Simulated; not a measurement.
# Se4Tb2Rb2, PBE +U: a self-consistent calculation at fixed positions

Program: an electronic-structure code (development build), plane waves with its own PAW datasets. The cell matches entry 4318775 of the Crystallography Open Database, at 1.004 times its volume per atom.

## Input

Lengths are in Å, energies in eV and positions fractional. Keys for the starting density, mixing and convergence are left out.

```yaml
crystal:
  lattice:
    - [2.11242144, -1.21960462, 15.77320063]
    - [-2.11242144, 1.21960462, 7.88660031]
    - [2.11242144, 3.65881385, 0.0]
  atoms:
    - { symbol: Se, position: [0.23272, 0.23272, 0.0] }
    - { symbol: Se, position: [0.73272, 0.23272, 0.5] }
    - { symbol: Se, position: [0.26728, 0.76728, 0.5] }
    - { symbol: Se, position: [0.76728, 0.76728, 0.0] }
    - { symbol: Tb, position: [0.0, 0.5, 0.5], spin: 6.0 }
    - { symbol: Tb, position: [0.5, 0.5, 0.0], spin: -6.0 }
    - { symbol: Rb, position: [0.0, 0.0, 0.0] }
    - { symbol: Rb, position: [0.5, 0.0, 0.5] }
kpoints:
  mp_grid: { grid: [3, 5, 4], shift: [0.5, 0.0, 0.0] }
magnetization:
  spin_polarized: true
scf:
  occupations: { method: fermi_dirac }
hamiltonian:
  pseudopotentials: { kind: paw }
  xc: pbe
  hubbard:
    projectors: all-electron-ortho-atomic
    sites: [{ species: Tb, l: f, u: 7.05, j: 0.75 }]
basis:
  ecutwfc: 420
```

## Result

- Free energy: -48311.5884 eV per cell, -6038.9486 eV per atom (its zero depends on the PAW datasets)
- Energy extrapolated to zero smearing: -48311.5884 eV per cell
- Valence electrons: 120
- k-points at the start of the run: 24
- Spin: collinear
- Total spin moment of the cell: about 0.0 μB

Electrons near each atom are the smooth valence density's integral over a sphere (radii in Å: Se 1.40, Tb 1.40, Rb 1.40). The spheres may overlap, only waves up to 11 Å⁻¹ are summed, and the values aren't ionic charges. The spin moments are the program's own, from other spheres that don't overlap.

| Atom | Electrons | Spin moment, μB |
|---|---|---|
| Se 1 | 15.13 | -0.01 |
| Se 2 | 15.13 | 0.01 |
| Se 3 | 15.13 | 0.01 |
| Se 4 | 15.13 | -0.01 |
| Tb 5 | 16.59 | 6.00 |
| Tb 6 | 16.59 | -6.00 |
| Rb 7 | 7.45 | 0.00 |
| Rb 8 | 7.45 | 0.00 |

Long-wave Fourier components of the smooth valence density, as its integral over the cell times exp(-iG·r), in electrons:

| h k l | d, Å | Re | Im |
|---|---|---|---|
| 2 1 0 | 7.887 | -38.3 | 0.00 |
| 4 2 0 | 3.943 | -2.30 | 0.00 |
| 0 1 0 | 3.616 | -10.3 | 0.00 |
| 1 0 -1 | 3.616 | -10.3 | 0.00 |
| 1 0 1 | 3.616 | -10.3 | 0.00 |
| 2 0 0 | 3.495 | -11.5 | 0.00 |
| 1 1 1 | 3.495 | -11.5 | 0.00 |
| 1 1 -1 | 3.495 | -11.5 | 0.00 |
| 2 2 0 | 3.112 | 73.0 | 0.00 |
| 3 1 -1 | 3.112 | 73.0 | 0.00 |
| 3 1 1 | 3.112 | 73.0 | 0.00 |
| 4 1 0 | 2.894 | 7.72 | 0.00 |
| 3 2 -1 | 2.894 | 7.72 | 0.00 |
| 3 2 1 | 2.894 | 7.72 | 0.00 |

This state isn't known to be the ground state. An open f shell has many self-consistent states, and a run often ends in a higher one.
